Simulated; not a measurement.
# PtF3, PBE: a self-consistent calculation at fixed positions

Program: an electronic-structure code (development build), plane waves with its own PAW datasets. The system is an isolated atom, molecule or cluster in a periodic box.

## Input

Lengths are in Å, energies in eV and positions fractional. Keys for the starting density, mixing and convergence are left out.

```yaml
crystal:
  lattice:
    - [13.855459, 0.0, 0.0]
    - [0.0, 13.855459, 0.0]
    - [0.0, 0.0, 13.855459]
  atoms:
    - { symbol: Pt, position: [0.5, 0.5, 0.5] }
    - { symbol: F, position: [0.628958986, 0.5, 0.5] }
    - { symbol: F, position: [0.435520507, 0.611681758, 0.5] }
    - { symbol: F, position: [0.435520507, 0.388318242, 0.5] }
kpoints:
  mp_grid: { grid: [1, 1, 1], shift: [0.0, 0.0, 0.0] }
magnetization:
  spin_polarized: true
scf:
  occupations: { method: gaussian, width: 0.0148 }
hamiltonian:
  pseudopotentials: { kind: paw }
  xc: pbe
basis:
  ecutwfc: 420
```

## Result

- Free energy: -14941.5891 eV per cell, -3735.3973 eV per atom (its zero depends on the PAW datasets)
- Energy extrapolated to zero smearing: -14941.5891 eV per cell
- Valence electrons: 39
- k-points at the start of the run: 1
- Spin: collinear
- Total spin moment of the cell: about 1.0 μB

Electrons near each atom are the smooth valence density's integral over a sphere (radii in Å: Pt 1.40, F 0.96). The spheres may overlap, only waves up to 11 Å⁻¹ are summed, and the values aren't ionic charges. The spin moments are the program's own, from other spheres that don't overlap.

| Atom | Electrons | Spin moment, μB |
|---|---|---|
| Pt 1 | 17.83 | 0.39 |
| F 2 | 6.72 | 0.11 |
| F 3 | 6.73 | 0.12 |
| F 4 | 6.73 | 0.12 |

Long-wave Fourier components of the smooth valence density, as its integral over the cell times exp(-iG·r), in electrons:

| h k l | d, Å | Re | Im |
|---|---|---|---|
| 0 0 1 | 13.855 | -38.2 | 0.00 |
| 0 1 0 | 13.855 | -34.9 | 0.00 |
| 1 0 0 | 13.855 | -34.9 | -0.44 |
| 0 1 1 | 9.797 | 34.2 | 0.00 |
| 0 1 -1 | 9.797 | 34.2 | 0.00 |
| 1 0 1 | 9.797 | 34.2 | 0.43 |
| 1 0 -1 | 9.797 | 34.2 | 0.43 |
| 1 1 0 | 9.797 | 31.2 | -0.87 |
| 1 -1 0 | 9.797 | 31.2 | -0.87 |
| 1 1 1 | 8.000 | -30.6 | 0.86 |
| 1 1 -1 | 8.000 | -30.6 | 0.86 |
| 1 -1 1 | 8.000 | -30.6 | 0.86 |
| 1 -1 -1 | 8.000 | -30.6 | 0.86 |
| 0 0 2 | 6.928 | 36.0 | 0.00 |

This state isn't known to be the ground state.
